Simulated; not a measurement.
# Ge2Li2Al2, r2SCAN: a self-consistent calculation at fixed positions

Program: an electronic-structure code (development build), plane waves with its own PAW datasets. The cell is a slab in vacuum. It was generated, and needn't be a real material.

## Input

Lengths are in Å, energies in eV and positions fractional. Keys for the starting density, mixing and convergence are left out.

```yaml
crystal:
  lattice:
    - [4.130341, 0.0, 0.0]
    - [2.134172, -3.875394, 0.0]
    - [0.0, 0.0, 22.2253016]
  atoms:
    - { symbol: Ge, position: [0.669086, 0.676656, 0.41927742] }
    - { symbol: Ge, position: [0.962676, 0.025064, 0.57917663] }
    - { symbol: Li, position: [0.948046, 0.037784, 0.45859397] }
    - { symbol: Li, position: [0.267598, 0.360827, 0.617553] }
    - { symbol: Al, position: [0.310239, 0.373763, 0.382447] }
    - { symbol: Al, position: [0.606662, 0.713921, 0.53912125] }
kpoints:
  mp_grid: { grid: [5, 5, 1], shift: [0.5, 0.0, 0.0] }
magnetization:
  spin_polarized: false
scf:
  occupations: { method: methfessel_paxton, width: 0.0728 }
  lower_state_search: "off"
hamiltonian:
  pseudopotentials: { kind: paw }
  xc: r2scan
efield:
  axis: 3
  dipole_correction: true
  amplitude: 0.172
basis:
  ecutwfc: 500
```

## Result

- Free energy: -10097.0747 eV per cell, -1682.8458 eV per atom (its zero depends on the PAW datasets)
- Energy extrapolated to zero smearing: -10097.0750 eV per cell
- Valence electrons: 40
- k-points at the start of the run: 13
- Spin: not polarised

Electrons near each atom are the smooth valence density's integral over a sphere (radii in Å: Ge 1.40, Li 1.40, Al 1.40). The spheres may overlap, only waves up to 11 Å⁻¹ are summed, and the values aren't ionic charges.

| Atom | Electrons |
|---|---|
| Ge 1 | 13.09 |
| Ge 2 | 13.06 |
| Li 3 | 2.81 |
| Li 4 | 2.60 |
| Al 5 | 1.87 |
| Al 6 | 1.97 |

Long-wave Fourier components of the smooth valence density, as the integral over the cell of the density times exp(-iG·r), in electrons:

| h k l | d, Å | Re | Im |
|---|---|---|---|
| 0 0 1 | 22.225 | -34.4 | -0.16 |
| 0 0 2 | 11.113 | 19.9 | 0.09 |
| 0 0 3 | 7.408 | -2.34 | 0.03 |
| 0 0 4 | 5.556 | -12.5 | 0.17 |
| 0 0 5 | 4.445 | 21.0 | -0.80 |
| 0 1 0 | 3.875 | 5.93 | 6.48 |
| 0 1 1 | 3.818 | 0.23 | 0.70 |
| 0 1 -1 | 3.818 | -11.5 | -12.5 |
| 0 0 6 | 3.704 | -22.4 | 1.48 |
| 1 1 0 | 3.672 | 4.66 | -6.55 |
| 0 1 2 | 3.659 | -5.29 | -7.07 |
| 0 1 -2 | 3.659 | 14.5 | 15.6 |
| 1 1 1 | 3.623 | -9.37 | 12.8 |
| 1 1 -1 | 3.623 | 0.44 | -0.80 |

This state isn't known to be the ground state.
